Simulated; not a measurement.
# ClLuO4As2, r2SCAN: a self-consistent calculation at fixed positions

Program: an electronic-structure code (development build), plane waves with its own PAW datasets. The cell is a known structure type with other elements put in, at an estimated volume, with no exact symmetry. It was generated, and needn't be a real material.

## Input

Lengths are in Å, energies in eV and positions fractional. Keys for the starting density, mixing and convergence are left out.

```yaml
crystal:
  lattice:
    - [3.76993523, -0.02602125, -0.0553364]
    - [-0.02602125, 3.71472836, -0.0432851]
    - [-0.1281795, -0.1002649, 8.52278946]
  atoms:
    - { symbol: Cl, position: [0.981754, 0.985502, 0.494827] }
    - { symbol: Lu, position: [0.993989, 0.002681, 0.99296] }
    - { symbol: O, position: [0.4972, 0.996691, 0.849648] }
    - { symbol: O, position: [0.005375, 0.520978, 0.849831] }
    - { symbol: O, position: [0.501303, 0.012681, 0.152674] }
    - { symbol: O, position: [0.994836, 0.500448, 0.149029] }
    - { symbol: As, position: [0.494431, 0.496336, 0.716474] }
    - { symbol: As, position: [0.507349, 0.490974, 0.279962] }
kpoints:
  mp_grid: { grid: [5, 5, 2], shift: [0.5, 0.5, 0.0] }
magnetization:
  spin_polarized: false
scf:
  occupations: { method: methfessel_paxton, width: 0.0973 }
  lower_state_search: "off"
hamiltonian:
  pseudopotentials: { kind: paw }
  xc: r2scan
basis:
  ecutwfc: 500
```

## Result

- Free energy: -27833.9892 eV per cell, -3479.2486 eV per atom (its zero depends on the PAW datasets)
- Energy extrapolated to zero smearing: -27833.9892 eV per cell
- Valence electrons: 86
- k-points at the start of the run: 26
- Spin: not polarised

Electrons near each atom are the smooth valence density's integral over a sphere (radii in Å: Cl 1.28, Lu 1.40, O 0.95, As 1.40). The spheres may overlap, only waves up to 11 Å⁻¹ are summed, and the values aren't ionic charges.

| Atom | Electrons |
|---|---|
| Cl 1 | 6.16 |
| Lu 2 | 23.15 |
| O 3 | 5.68 |
| O 4 | 5.69 |
| O 5 | 5.67 |
| O 6 | 5.66 |
| As 7 | 13.52 |
| As 8 | 13.60 |

Long-wave Fourier components of the smooth valence density, as its integral over the cell times exp(-iG·r), in electrons:

| h k l | d, Å | Re | Im |
|---|---|---|---|
| 0 0 1 | 8.518 | 25.1 | 0.71 |
| 0 0 2 | 4.259 | -3.11 | 1.64 |
| 1 0 0 | 3.768 | 1.71 | 1.32 |
| 0 1 0 | 3.714 | 1.71 | -0.41 |
| 1 0 -1 | 3.485 | 17.7 | -0.63 |
| 0 1 -1 | 3.434 | 19.8 | -1.03 |
| 1 0 1 | 3.409 | 19.9 | 0.97 |
| 0 1 1 | 3.375 | 17.3 | 0.39 |
| 1 0 -2 | 2.865 | 37.7 | -1.08 |
| 0 0 3 | 2.839 | 7.48 | 2.35 |
| 0 1 -2 | 2.833 | 37.8 | -1.56 |
| 1 0 2 | 2.781 | 36.9 | 2.86 |
| 0 1 2 | 2.767 | 35.5 | 2.70 |
| 1 -1 0 | 2.664 | 20.5 | -0.72 |

This state isn't known to be the ground state.
